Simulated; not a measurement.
# Si2Ru2Pr, PBE +U: a self-consistent calculation at fixed positions

Program: an electronic-structure code (development build), plane waves with its own PAW datasets. The cell is a known structure type with other elements put in, then strained and with its atoms displaced. It was generated, and needn't be a real material.

## Input

Lengths are in Å, energies in eV and positions fractional. Keys for the starting density, mixing and convergence are left out.

```yaml
crystal:
  lattice:
    - [-0.002524, 4.343927, -0.002722]
    - [4.333959, -0.002524, 0.004873]
    - [2.160095, 2.173842, -5.003983]
  atoms:
    - { symbol: Si, position: [0.390771, 0.377211, 0.23675] }
    - { symbol: Si, position: [0.608718, 0.632271, 0.699725] }
    - { symbol: Ru, position: [0.653672, 0.260232, 0.55762] }
    - { symbol: Ru, position: [0.204891, 0.805913, 0.50254] }
    - { symbol: Pr, position: [0.012655, 0.924176, 0.97268] }
kpoints:
  mp_grid: { grid: [5, 5, 4], shift: [0.0, 0.5, 0.5] }
magnetization:
  spin_polarized: true
scf:
  occupations: { method: fermi_dirac }
hamiltonian:
  pseudopotentials: { kind: paw }
  xc: pbe
  hubbard:
    projectors: all-electron-ortho-atomic
    sites: [{ species: Pr, l: f, u_eff: 3.73 }]
basis:
  ecutwfc: 420
```

## Result

- Free energy: -19964.9618 eV per cell, -3992.9924 eV per atom (its zero depends on the PAW datasets)
- Energy extrapolated to zero smearing: -19964.9138 eV per cell
- Valence electrons: 53
- k-points at the start of the run: 50
- Spin: collinear
- Total spin moment of the cell: about 2.1 μB

Electrons near each atom are the smooth valence density's integral over a sphere (radii in Å: Si 1.40, Ru 1.40, Pr 1.40). The spheres may overlap, only waves up to 11 Å⁻¹ are summed, and the values aren't ionic charges. The spin moments are the program's own, from other spheres that don't overlap.

| Atom | Electrons | Spin moment, μB |
|---|---|---|
| Si 1 | 3.47 | 0.00 |
| Si 2 | 4.28 | 0.00 |
| Ru 3 | 15.46 | -0.02 |
| Ru 4 | 15.32 | -0.02 |
| Pr 5 | 10.44 | 1.98 |

Eigenvalues of the Hubbard occupation matrices (spin up; spin down):

- Pr 5 4f: 0.01 0.01 0.02 0.02 0.02 0.99 0.99; 0.00 0.01 0.01 0.01 0.01 0.01 0.01

Long-wave Fourier components of the smooth valence density, as its integral over the cell times exp(-iG·r), in electrons:

| h k l | d, Å | Re | Im |
|---|---|---|---|
| 0 0 1 | 5.005 | -17.1 | 6.42 |
| 1 0 1 | 3.987 | 5.38 | 0.18 |
| 1 0 0 | 3.983 | 1.19 | -2.29 |
| 0 1 0 | 3.980 | 7.51 | 2.94 |
| 0 1 1 | 3.974 | 4.42 | 4.02 |
| 1 -1 0 | 3.070 | -8.50 | -15.1 |
| 1 1 1 | 3.066 | -12.5 | 2.62 |
| 1 0 2 | 2.648 | 8.69 | 1.90 |
| 0 1 -1 | 2.647 | 0.18 | 1.31 |
| 1 0 -1 | 2.645 | 9.86 | 2.00 |
| 0 1 2 | 2.641 | 1.35 | 5.70 |
| 1 -1 1 | 2.620 | 18.7 | 5.76 |
| 1 1 0 | 2.615 | 19.8 | 5.41 |
| 1 -1 -1 | 2.614 | 14.2 | 9.39 |

This state isn't known to be the ground state. An open f shell has many self-consistent states, and a run often ends in a higher one.
